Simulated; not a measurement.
# Pd2SmAl3, PBE: a self-consistent calculation at fixed positions

Program: an electronic-structure code (development build), plane waves with its own PAW datasets. The cell is strained, with displaced atoms. It was generated, and needn't be a real material.

## Input

Lengths are in Å, energies in eV and positions fractional. Keys for the starting density, mixing and convergence are left out.

```yaml
crystal:
  lattice:
    - [2.650923, 4.630999, -0.031107]
    - [-2.619194, 4.61268, -0.028088]
    - [-0.002343, -0.026515, 4.101688]
  atoms:
    - { symbol: Pd, position: [0.290783, 0.341434, 0.950408] }
    - { symbol: Pd, position: [0.695378, 0.639387, 0.020839] }
    - { symbol: Sm, position: [0.993152, 0.002906, 0.045062] }
    - { symbol: Al, position: [0.573646, 0.453601, 0.472766] }
    - { symbol: Al, position: [0.453314, 0.027706, 0.52237] }
    - { symbol: Al, position: [0.994374, 0.492229, 0.454602] }
kpoints:
  mp_grid: { grid: [4, 4, 5], shift: [0.5, 0.0, 0.5] }
magnetization:
  spin_polarized: false
scf:
  occupations: { method: gaussian, width: 0.0471 }
  lower_state_search: "off"
hamiltonian:
  pseudopotentials: { kind: paw }
  xc: pbe
basis:
  ecutwfc: 420
```

## Result

- Free energy: -23800.7463 eV per cell, -3966.7911 eV per atom (its zero depends on the PAW datasets)
- Energy extrapolated to zero smearing: -23800.7256 eV per cell
- Valence electrons: 61
- k-points at the start of the run: 40
- Spin: not polarised

Electrons near each atom are the smooth valence density's integral over a sphere (radii in Å: Pd 1.40, Sm 1.40, Al 1.40). The spheres may overlap, only waves up to 11 Å⁻¹ are summed, and the values aren't ionic charges.

| Atom | Electrons |
|---|---|
| Pd 1 | 17.66 |
| Pd 2 | 17.70 |
| Sm 3 | 13.78 |
| Al 4 | 2.50 |
| Al 5 | 2.53 |
| Al 6 | 2.85 |

Long-wave Fourier components of the smooth valence density, as its integral over the cell times exp(-iG·r), in electrons:

| h k l | d, Å | Re | Im |
|---|---|---|---|
| 1 1 0 | 4.622 | -7.18 | -2.16 |
| 1 0 0 | 4.592 | 1.88 | 0.46 |
| 0 1 0 | 4.565 | -7.13 | -2.13 |
| 0 0 1 | 4.101 | 34.4 | -1.05 |
| 1 1 -1 | 3.087 | -0.47 | 2.84 |
| 1 0 -1 | 3.070 | -3.13 | 3.43 |
| 0 1 -1 | 3.059 | -8.84 | 2.81 |
| 1 1 1 | 3.048 | -8.59 | -5.49 |
| 1 0 1 | 3.048 | 7.32 | -2.63 |
| 0 1 1 | 3.043 | -0.47 | -3.35 |
| 2 1 0 | 2.668 | 26.9 | 3.68 |
| 1 2 0 | 2.652 | 27.8 | 3.56 |
| 1 -1 0 | 2.635 | 26.7 | -0.18 |
| 2 2 0 | 2.311 | 1.22 | -0.80 |

A later search on this cell and these settings reached a state 1.1 meV per atom lower, so the state above isn't the ground state.
